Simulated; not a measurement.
# Cl7Tl2PdHg2, a composed functional: a self-consistent calculation at fixed positions

Program: an electronic-structure code (development build), plane waves with its own PAW datasets. The cell is a crystal's, with a point defect. It was generated, and needn't be a real material.

## Input

Lengths are in Å, energies in eV and positions fractional. Keys for the starting density, mixing and convergence are left out.

```yaml
crystal:
  lattice:
    - [5.766984, 3.407258, 0.000137]
    - [5.769914, -3.412204, -0.010579]
    - [3.285668, -0.016063, -9.356453]
  atoms:
    - { symbol: Cl, position: [0.912992, 0.968835, 0.698338] }
    - { symbol: Cl, position: [0.114718, 0.068993, 0.302693] }
    - { symbol: Tl, position: [0.427815, 0.375986, 0.832594] }
    - { symbol: Tl, position: [0.644236, 0.553308, 0.171088] }
    - { symbol: Pd, position: [0.024184, 0.99099, 0.984559] }
    - { symbol: Cl, position: [0.398079, 0.340883, 0.475483] }
    - { symbol: Cl, position: [0.665972, 0.633342, 0.493089] }
    - { symbol: Hg, position: [0.155369, 0.104365, 0.569384] }
    - { symbol: Hg, position: [0.897576, 0.885032, 0.361142] }
    - { symbol: Cl, position: [0.887934, 0.396145, 0.879655] }
    - { symbol: Cl, position: [0.613906, 0.121735, 0.109378] }
    - { symbol: Cl, position: [0.360301, 0.899053, 0.835972] }
kpoints:
  mp_grid: { grid: [3, 3, 2], shift: [0.0, 0.0, 0.0] }
magnetization:
  spin_polarized: false
scf:
  occupations: { method: gaussian, width: 0.0328 }
  lower_state_search: "off"
hamiltonian:
  pseudopotentials: { kind: paw }
  xc:
    exchange: { pbe: { weight: 1.0, kappa: 0.495, mu: 0.2034 } }
    correlation: pbesol
total_charge: -1
basis:
  ecutwfc: 420
```

## Result

- Free energy: -64903.8402 eV per cell, -5408.6534 eV per atom (its zero depends on the PAW datasets)
- Energy extrapolated to zero smearing: -64903.8400 eV per cell
- Valence electrons: 134
- k-points at the start of the run: 10
- Spin: not polarised

Electrons near each atom are the smooth valence density's integral over a sphere (radii in Å: Cl 1.28, Tl 1.40, Pd 1.40, Hg 1.40). The spheres may overlap, only waves up to 11 Å⁻¹ are summed, and the values aren't ionic charges.

| Atom | Electrons |
|---|---|
| Cl 1 | 6.33 |
| Cl 2 | 6.31 |
| Tl 3 | 11.11 |
| Tl 4 | 11.10 |
| Pd 5 | 17.30 |
| Cl 6 | 6.12 |
| Cl 7 | 6.11 |
| Hg 8 | 18.62 |
| Hg 9 | 18.60 |
| Cl 10 | 6.20 |
| Cl 11 | 6.18 |
| Cl 12 | 6.28 |

Long-wave Fourier components of the smooth valence density, as its integral over the cell times exp(-iG·r), in electrons:

| h k l | d, Å | Re | Im |
|---|---|---|---|
| 0 0 1 | 9.353 | -4.53 | -0.19 |
| 1 0 0 | 5.779 | 21.1 | 1.29 |
| 0 1 0 | 5.778 | 33.1 | -8.14 |
| 1 1 1 | 5.577 | 23.7 | 0.57 |
| 1 1 0 | 5.441 | 26.9 | -8.54 |
| 0 1 1 | 5.364 | 7.81 | -3.04 |
| 1 0 1 | 5.350 | 14.7 | 4.12 |
| 0 0 2 | 4.677 | 12.8 | 13.6 |
| 1 0 -1 | 4.574 | -27.1 | 10.1 |
| 0 1 -1 | 4.564 | -21.3 | -0.49 |
| 1 1 2 | 4.328 | -20.0 | -5.06 |
| 1 1 -1 | 4.143 | 7.52 | 1.40 |
| 0 1 2 | 4.002 | 3.61 | -5.79 |
| 1 0 2 | 3.990 | 11.0 | -0.40 |

This state isn't known to be the ground state.
